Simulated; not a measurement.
# Ru2Tl6, PBE: a self-consistent calculation at fixed positions

Program: an electronic-structure code (development build), plane waves with its own PAW datasets. The cell is a known structure type with other elements put in, then strained and with its atoms displaced. It was generated, and needn't be a real material.

## Input

Lengths are in Å, energies in eV and positions fractional. Keys for the starting density, mixing and convergence are left out.

```yaml
crystal:
  lattice:
    - [-0.125506, 4.518724, 0.086516]
    - [4.588227, -0.125506, 0.164143]
    - [1.892729, 2.018124, -9.444524]
  atoms:
    - { symbol: Ru, position: [0.117318, 0.135566, 0.767472] }
    - { symbol: Ru, position: [0.882352, 0.89162, 0.231757] }
    - { symbol: Tl, position: [0.492583, 0.98865, 0.010046] }
    - { symbol: Tl, position: [0.010543, 0.489124, 0.001757] }
    - { symbol: Tl, position: [0.762355, 0.262224, 0.498426] }
    - { symbol: Tl, position: [0.247904, 0.751123, 0.498793] }
    - { symbol: Tl, position: [0.63144, 0.621948, 0.738773] }
    - { symbol: Tl, position: [0.36439, 0.35563, 0.26331] }
kpoints:
  mp_grid: { grid: [4, 4, 2], shift: [0.5, 0.0, 0.0] }
magnetization:
  spin_polarized: false
scf:
  occupations: { method: fermi_dirac }
  lower_state_search: "off"
hamiltonian:
  pseudopotentials: { kind: paw }
  xc: pbe
basis:
  ecutwfc: 420
```

## Result

- Free energy: -80416.5228 eV per cell, -10052.0654 eV per atom (its zero depends on the PAW datasets)
- Energy extrapolated to zero smearing: -80416.3633 eV per cell
- Valence electrons: 110
- k-points at the start of the run: 16
- Spin: not polarised

Electrons near each atom are the smooth valence density's integral over a sphere (radii in Å: Ru 1.40, Tl 1.40). The spheres may overlap, only waves up to 11 Å⁻¹ are summed, and the values aren't ionic charges.

| Atom | Electrons |
|---|---|
| Ru 1 | 14.69 |
| Ru 2 | 14.71 |
| Tl 3 | 11.27 |
| Tl 4 | 11.27 |
| Tl 5 | 11.29 |
| Tl 6 | 11.29 |
| Tl 7 | 11.26 |
| Tl 8 | 11.28 |

Long-wave Fourier components of the smooth valence density, as its integral over the cell times exp(-iG·r), in electrons:

| h k l | d, Å | Re | Im |
|---|---|---|---|
| 0 0 1 | 9.546 | 1.51 | -1.08 |
| 0 0 2 | 4.773 | -5.52 | -0.98 |
| 0 1 0 | 4.523 | 4.78 | -2.41 |
| 1 0 0 | 4.431 | 6.83 | -1.24 |
| 0 1 1 | 4.377 | 6.96 | -2.91 |
| 1 0 1 | 4.351 | 5.00 | -0.57 |
| 0 1 -1 | 3.849 | 0.08 | 2.75 |
| 1 0 -1 | 3.753 | -0.73 | -1.07 |
| 1 0 2 | 3.611 | 0.68 | -0.17 |
| 0 1 2 | 3.592 | 0.02 | 0.90 |
| 1 -1 0 | 3.308 | 5.64 | 2.03 |
| 0 0 3 | 3.182 | -3.56 | -2.12 |
| 1 -1 1 | 3.147 | 0.69 | 2.17 |
| 1 1 1 | 3.124 | 5.46 | 0.05 |

This state isn't known to be the ground state.
